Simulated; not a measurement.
# Li4O4, r2SCAN: a self-consistent calculation at fixed positions

Program: an electronic-structure code (development build), plane waves with its own PAW datasets. The cell matches entry 1514085 of the Crystallography Open Database, at 1.030 times its volume per atom.

## Input

Lengths are in Å, energies in eV and positions fractional. Keys for the starting density, mixing and convergence are left out.

```yaml
crystal:
  lattice:
    - [3.18418073, 0.0, 0.0]
    - [-1.59209036, 2.75758636, 0.0]
    - [0.0, 0.0, 3.89374043]
  atoms:
    - { symbol: Li, position: [0.3333, 0.6667, 0.408] }
    - { symbol: Li, position: [0.6666, 0.3333, 0.908] }
    - { symbol: Li, position: [0.3333, 0.6667, 0.092] }
    - { symbol: Li, position: [0.6667, 0.3334, 0.592] }
    - { symbol: O, position: [0.3333, 0.6667, 0.667] }
    - { symbol: O, position: [0.6666, 0.3333, 0.167] }
    - { symbol: O, position: [0.3333, 0.6667, 0.833] }
    - { symbol: O, position: [0.6667, 0.3334, 0.333] }
kpoints:
  mp_grid: { grid: [6, 6, 5], shift: [0.0, 0.0, 0.5] }
magnetization:
  spin_polarized: false
scf:
  occupations: { method: gaussian, width: 0.0299 }
  lower_state_search: "off"
hamiltonian:
  pseudopotentials: { kind: paw }
  xc: r2scan
basis:
  ecutwfc: 500
```

## Result

- Free energy: -2881.2450 eV per cell, -360.1556 eV per atom (its zero depends on the PAW datasets)
- Energy extrapolated to zero smearing: -2881.2445 eV per cell
- Valence electrons: 36
- k-points at the start of the run: 55
- Spin: not polarised

Electrons near each atom are the smooth valence density's integral over a sphere (radii in Å: Li 1.40, O 0.95). The spheres may overlap, only waves up to 11 Å⁻¹ are summed, and the values aren't ionic charges.

| Atom | Electrons |
|---|---|
| Li 1 | 12.07 |
| Li 2 | 12.07 |
| Li 3 | 12.07 |
| Li 4 | 12.07 |
| O 5 | 10.00 |
| O 6 | 10.00 |
| O 7 | 10.00 |
| O 8 | 10.00 |

Long-wave Fourier components of the smooth valence density, as its integral over the cell times exp(-iG·r), in electrons:

| h k l | d, Å | Re | Im |
|---|---|---|---|
| 1 0 0 | 2.758 | -12.0 | 0.00 |
| 0 1 0 | 2.758 | -12.0 | 0.00 |
| 1 -1 0 | 2.758 | -12.0 | 0.00 |
| 1 0 1 | 2.250 | 7.43 | 0.00 |
| 1 0 -1 | 2.250 | -7.43 | 0.00 |
| 0 1 1 | 2.250 | -7.43 | 0.00 |
| 0 1 -1 | 2.250 | 7.43 | 0.00 |
| 1 -1 1 | 2.250 | -7.43 | 0.00 |
| 1 -1 -1 | 2.250 | 7.43 | 0.00 |
| 0 0 2 | 1.947 | -2.08 | 0.00 |
| 1 1 0 | 1.592 | 14.8 | 0.00 |
| 2 -1 0 | 1.592 | 14.8 | 0.01 |
| 1 -2 0 | 1.592 | 14.8 | 0.01 |
| 1 0 2 | 1.590 | 1.09 | 0.00 |

This state isn't known to be the ground state.
